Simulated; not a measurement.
# As2CaCdZn, PBE: a self-consistent calculation at fixed positions

Program: an electronic-structure code (development build), plane waves with its own PAW datasets. The cell is a crystal's, with a point defect. It was generated, and needn't be a real material.

## Input

Lengths are in Å, energies in eV and positions fractional. Keys for the starting density, mixing and convergence are left out.

```yaml
crystal:
  lattice:
    - [4.342687, -0.011908, -0.029986]
    - [-2.181656, 3.703913, -0.049486]
    - [-0.050505, -0.125401, 7.423522]
  atoms:
    - { symbol: As, position: [0.348794, 0.664076, 0.252016] }
    - { symbol: As, position: [0.645012, 0.309266, 0.756605] }
    - { symbol: Ca, position: [0.0449, 0.037665, 0.003412] }
    - { symbol: Cd, position: [0.343782, 0.675533, 0.637284] }
    - { symbol: Zn, position: [0.625771, 0.306618, 0.383645] }
kpoints:
  mp_grid: { grid: [5, 5, 3], shift: [0.5, 0.5, 0.5] }
magnetization:
  spin_polarized: false
scf:
  occupations: { method: gaussian, width: 0.0888 }
  lower_state_search: "off"
hamiltonian:
  pseudopotentials: { kind: paw }
  xc: pbe
basis:
  ecutwfc: 420
```

## Result

- Free energy: -23105.3515 eV per cell, -4621.0703 eV per atom (its zero depends on the PAW datasets)
- Energy extrapolated to zero smearing: -23105.3515 eV per cell
- Valence electrons: 72
- k-points at the start of the run: 38
- Spin: not polarised

Electrons near each atom are the smooth valence density's integral over a sphere (radii in Å: As 1.40, Ca 1.40, Cd 1.40, Zn 1.40). The spheres may overlap, only waves up to 11 Å⁻¹ are summed, and the values aren't ionic charges.

| Atom | Electrons |
|---|---|
| As 1 | 14.08 |
| As 2 | 14.18 |
| Ca 3 | 8.39 |
| Cd 4 | 18.82 |
| Zn 5 | 11.09 |

Long-wave Fourier components of the smooth valence density, as its integral over the cell times exp(-iG·r), in electrons:

| h k l | d, Å | Re | Im |
|---|---|---|---|
| 0 0 1 | 7.420 | -11.2 | 6.41 |
| 1 -1 0 | 3.754 | -15.4 | 5.19 |
| 1 0 0 | 3.735 | -22.4 | -8.11 |
| 0 0 2 | 3.710 | -17.7 | -4.78 |
| 0 1 0 | 3.696 | -13.8 | 2.42 |
| 1 0 -1 | 3.376 | 19.6 | 4.23 |
| 1 -1 1 | 3.357 | 17.6 | -7.18 |
| 0 1 -1 | 3.355 | 8.30 | -2.78 |
| 1 -1 -1 | 3.342 | 8.95 | 1.30 |
| 1 0 1 | 3.297 | 11.3 | -0.53 |
| 0 1 1 | 3.264 | 16.0 | -5.38 |
| 1 0 -2 | 2.671 | 32.5 | 0.56 |
| 0 1 -2 | 2.665 | -5.10 | -5.19 |
| 1 -1 2 | 2.646 | 32.0 | -1.20 |

This state isn't known to be the ground state.
